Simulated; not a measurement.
# Si2, a composed functional: a self-consistent calculation at fixed positions

Program: an electronic-structure code (development build), plane waves with its own PAW datasets. The cell is a crystal's, with a point defect. It was generated, and needn't be a real material.

## Input

Lengths are in Å, energies in eV and positions fractional. Keys for the starting density, mixing and convergence are left out.

```yaml
crystal:
  lattice:
    - [-0.015352, 3.258798, -0.045168]
    - [3.33441, -0.015352, 0.001746]
    - [1.657387, 1.677128, -3.998154]
  atoms:
    - { symbol: Si, position: [0.306862, 0.322483, 0.352327] }
    - { symbol: Si, position: [0.675355, 0.671106, 0.668361] }
kpoints:
  mp_grid: { grid: [4, 4, 3], shift: [0, 0, 0] }
magnetization:
  spin_polarized: false
scf:
  occupations: { method: fermi_dirac }
hamiltonian:
  pseudopotentials: { kind: paw }
  xc: { exchange: pbe, correlation: pbe, exx: { coeff: 0.209 } }
basis:
  ecutwfc: 420
```

## Result

The hybrid ran on the mesh above. Its free energy and density were then corrected to a 6×6×5 mesh, by adding the change that a PBE run showed between the two meshes.

- Free energy: -1270.9422 eV per cell, -635.4711 eV per atom (its zero depends on the PAW datasets)
- Valence electrons: 8
- k-points at the start of the run: 26
- Spin: not polarised

Electrons near each atom are the smooth valence density's integral over a sphere (radii in Å: Si 1.40). The spheres may overlap, only waves up to 11 Å⁻¹ are summed, and the values aren't ionic charges.

| Atom | Electrons |
|---|---|
| Si 1 | 3.05 |
| Si 2 | 3.05 |

Long-wave Fourier components of the smooth valence density, as its integral over the cell times exp(-iG·r), in electrons:

| h k l | d, Å | Re | Im |
|---|---|---|---|
| 0 0 1 | 3.975 | -2.06 | 0.13 |
| 0 1 0 | 3.076 | -0.95 | -0.02 |
| 0 1 1 | 3.074 | -1.03 | 0.05 |
| 1 0 1 | 3.044 | -1.14 | 0.01 |
| 1 0 0 | 2.986 | -0.74 | -0.04 |
| 1 -1 0 | 2.341 | 0.66 | 0.02 |
| 1 1 1 | 2.319 | 0.61 | 0.01 |
| 1 0 2 | 2.084 | 0.15 | -0.01 |
| 0 1 -1 | 2.076 | 0.09 | 0.01 |
| 0 1 2 | 2.074 | 0.10 | -0.01 |
| 1 1 2 | 2.020 | 0.03 | 0.00 |
| 1 -1 -1 | 1.999 | 0.04 | 0.00 |
| 0 0 2 | 1.988 | 0.24 | -0.03 |
| 1 1 0 | 1.987 | 0.07 | 0.01 |

This state isn't known to be the ground state.
